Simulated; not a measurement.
# I2Mo2O2, a composed functional +U: a self-consistent calculation at fixed positions

Program: an electronic-structure code (development build), plane waves with its own PAW datasets. The cell is a known structure type with other elements put in, at an estimated volume. It was generated, and needn't be a real material.

## Input

Lengths are in Å, energies in eV and positions fractional. Keys for the starting density, mixing and convergence are left out.

```yaml
crystal:
  lattice:
    - [3.770073, 0.0, 0.0]
    - [0.0, 3.770073, 0.0]
    - [0.0, 0.0, 8.651146]
  atoms:
    - { symbol: I, position: [0.25, 0.25, 0.649] }
    - { symbol: I, position: [0.75, 0.75, 0.351] }
    - { symbol: Mo, position: [0.25, 0.25, 0.206] }
    - { symbol: Mo, position: [0.75, 0.75, 0.794] }
    - { symbol: O, position: [0.75, 0.25, 0.0] }
    - { symbol: O, position: [0.25, 0.75, 0.0] }
kpoints:
  mp_grid: { grid: [5, 5, 2], shift: [0.5, 0.5, 0.5] }
magnetization:
  spin_polarized: false
scf:
  occupations: { method: fermi_dirac }
  lower_state_search: "off"
hamiltonian:
  pseudopotentials: { kind: paw }
  xc: { exchange: r2scan, correlation: pbe }
  hubbard:
    projectors: all-electron-ortho-atomic
    sites: [{ species: Mo, l: d, u_eff: 1.76 }]
basis:
  ecutwfc: 500
```

## Result

- Free energy: -26113.8136 eV per cell, -4352.3023 eV per atom (its zero depends on the PAW datasets)
- Energy extrapolated to zero smearing: -26113.7464 eV per cell
- Valence electrons: 74
- k-points at the start of the run: 6
- Spin: not polarised

Electrons near each atom are the smooth valence density's integral over a sphere (radii in Å: I 1.40, Mo 1.40, O 0.95). The spheres may overlap, only waves up to 11 Å⁻¹ are summed, and the values aren't ionic charges.

| Atom | Electrons |
|---|---|
| I 1 | 15.18 |
| I 2 | 15.18 |
| Mo 3 | 12.03 |
| Mo 4 | 12.03 |
| O 5 | 5.38 |
| O 6 | 5.38 |

Eigenvalues of the Hubbard occupation matrices (for one spin):

- Mo 3 4d: 0.21 0.23 0.23 0.77 0.94
- Mo 4 4d: 0.21 0.23 0.23 0.77 0.94

Long-wave Fourier components of the smooth valence density, as its integral over the cell times exp(-iG·r), in electrons:

| h k l | d, Å | Re | Im |
|---|---|---|---|
| 0 0 1 | 8.651 | 0.07 | 0.00 |
| 0 0 2 | 4.326 | -14.1 | 0.00 |
| 0 1 1 | 3.456 | 1.46 | 0.00 |
| 0 1 -1 | 3.456 | -1.46 | 0.00 |
| 1 0 1 | 3.456 | 1.46 | 0.00 |
| 1 0 -1 | 3.456 | -1.46 | 0.00 |
| 0 0 3 | 2.884 | 16.4 | 0.00 |
| 0 1 2 | 2.842 | -25.8 | 0.00 |
| 0 1 -2 | 2.842 | 25.8 | 0.00 |
| 1 0 2 | 2.842 | -25.8 | 0.00 |
| 1 0 -2 | 2.842 | 25.8 | 0.00 |
| 1 1 0 | 2.666 | -23.5 | 0.00 |
| 1 -1 0 | 2.666 | 23.5 | 0.00 |
| 1 1 1 | 2.548 | 14.6 | 0.00 |

This state isn't known to be the ground state.
